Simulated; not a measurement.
# STm2, PBE: a self-consistent calculation at fixed positions

Program: an electronic-structure code (development build), plane waves with its own PAW datasets. The cell is a known structure type with other elements put in, at an estimated volume. It was generated, and needn't be a real material.

## Input

Lengths are in Å, energies in eV and positions fractional. Keys for the starting density, mixing and convergence are left out.

```yaml
crystal:
  lattice:
    - [0.0, 3.47827, 3.47827]
    - [3.47827, 0.0, 3.47827]
    - [3.47827, 3.47827, 0.0]
  atoms:
    - { symbol: S, position: [0.0, 0.0, 0.0] }
    - { symbol: Tm, position: [0.25, 0.25, 0.25] }
    - { symbol: Tm, position: [0.75, 0.75, 0.75] }
kpoints:
  mp_grid: { grid: [5, 5, 5], shift: [0.0, 0.0, 0.0] }
magnetization:
  spin_polarized: false
scf:
  occupations: { method: fermi_dirac }
  lower_state_search: "off"
hamiltonian:
  pseudopotentials: { kind: paw }
  xc: pbe
basis:
  ecutwfc: 420
```

## Result

- Free energy: -26727.6525 eV per cell, -8909.2175 eV per atom (its zero depends on the PAW datasets)
- Energy extrapolated to zero smearing: -26727.3182 eV per cell
- Valence electrons: 52
- k-points at the start of the run: 10
- Spin: not polarised

Electrons near each atom are the smooth valence density's integral over a sphere (radii in Å: S 1.32, Tm 1.40). The spheres may overlap, only waves up to 11 Å⁻¹ are summed, and the values aren't ionic charges.

| Atom | Electrons |
|---|---|
| S 1 | 5.29 |
| Tm 2 | 20.89 |
| Tm 3 | 20.89 |

Long-wave Fourier components of the smooth valence density, as its integral over the cell times exp(-iG·r), in electrons:

| h k l | d, Å | Re | Im |
|---|---|---|---|
| 0 1 0 | 4.016 | 3.72 | 0.00 |
| 1 0 0 | 4.016 | 3.72 | 0.00 |
| 0 0 1 | 4.016 | 3.72 | 0.00 |
| 1 1 1 | 4.016 | 3.72 | 0.00 |
| 1 1 0 | 3.478 | -30.7 | 0.00 |
| 0 1 1 | 3.478 | -30.7 | 0.00 |
| 1 0 1 | 3.478 | -30.7 | 0.00 |
| 1 -1 0 | 2.459 | 29.7 | 0.00 |
| 0 1 -1 | 2.459 | 29.7 | 0.00 |
| 1 0 -1 | 2.459 | 29.7 | 0.00 |
| 1 2 1 | 2.459 | 29.7 | 0.00 |
| 2 1 1 | 2.459 | 29.7 | 0.00 |
| 1 1 2 | 2.459 | 29.7 | 0.00 |
| 0 2 1 | 2.098 | 0.91 | 0.00 |

This state isn't known to be the ground state.
